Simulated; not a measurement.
# HoH2, LDA +U with spin-orbit coupling: a self-consistent calculation at fixed positions

Program: an electronic-structure code (development build), plane waves with its own PAW datasets. The cell is strained, with displaced atoms. It was generated, and needn't be a real material.

## Input

Lengths are in Å, energies in eV and positions fractional. Keys for the starting density, mixing and convergence are left out.

```yaml
crystal:
  lattice:
    - [-0.007096, 2.493672, 2.533275]
    - [2.613942, -0.057901, 2.58408]
    - [2.543442, 2.473977, 0.012599]
  atoms:
    - { symbol: Ho, position: [0.963224, 0.014668, 0.041761] }
    - { symbol: H, position: [0.288402, 0.213862, 0.243953] }
    - { symbol: H, position: [0.819255, 0.681951, 0.746932] }
kpoints:
  mp_grid: { grid: [6, 6, 6], shift: [0.0, 0.0, 0.5] }
magnetization:
  noncollinear: true
  spin_orbit: true
scf:
  occupations: { method: fermi_dirac, width: 0.014 }
hamiltonian:
  pseudopotentials: { kind: paw_fr }
  xc: lda
  hubbard:
    projectors: all-electron-ortho-atomic
    sites: [{ species: Ho, l: f, u_eff: 1.52 }]
basis:
  ecutwfc: 420
```

## Result

- Free energy: -11143.0442 eV per cell, -3714.3481 eV per atom (its zero depends on the PAW datasets)
- Energy extrapolated to zero smearing: -11143.0409 eV per cell
- Valence electrons: 23
- k-points at the start of the run: 108
- Spin: spinor wavefunctions, with every site's spin moment under 0.01 μB

Electrons near each atom are the smooth valence density's integral over a sphere (radii in Å: Ho 1.40, H 0.66). The spheres may overlap, only waves up to 11 Å⁻¹ are summed, and the values aren't ionic charges.

| Atom | Electrons |
|---|---|
| Ho 1 | 19.07 |
| H 2 | 0.70 |
| H 3 | 0.70 |

Eigenvalues of the Hubbard occupation matrices (spin and orbital together):

- Ho 1 4f: 0.02 0.02 0.25 0.25 0.99 0.99 0.99 0.99 1.00 1.00 1.00 1.00 1.00 1.00

Long-wave Fourier components of the smooth valence density, as the integral over the cell of the density times exp(-iG·r), in electrons:

| h k l | d, Å | Re | Im |
|---|---|---|---|
| 0 1 0 | 3.012 | 13.4 | -1.28 |
| 1 0 0 | 2.933 | 13.1 | 2.99 |
| 1 1 1 | 2.921 | 13.2 | -1.63 |
| 0 0 1 | 2.904 | 12.8 | -3.42 |
| 0 1 1 | 2.581 | 10.1 | -4.70 |
| 1 1 0 | 2.552 | 10.6 | 1.68 |
| 1 0 1 | 2.512 | 10.6 | 0.03 |
| 1 2 1 | 1.837 | 9.00 | -1.52 |
| 1 -1 0 | 1.828 | 8.56 | 2.15 |
| 0 1 -1 | 1.803 | 8.84 | 1.62 |
| 1 0 -1 | 1.793 | 7.89 | 3.57 |
| 2 1 1 | 1.777 | 8.71 | 0.62 |
| 1 1 2 | 1.773 | 8.18 | -2.97 |
| 0 2 1 | 1.577 | 6.02 | -2.77 |

A later search on this cell and these settings reached a state 643 meV per atom lower, so the state above isn't the ground state. An open f shell has many self-consistent states, and a run often ends in a higher one.
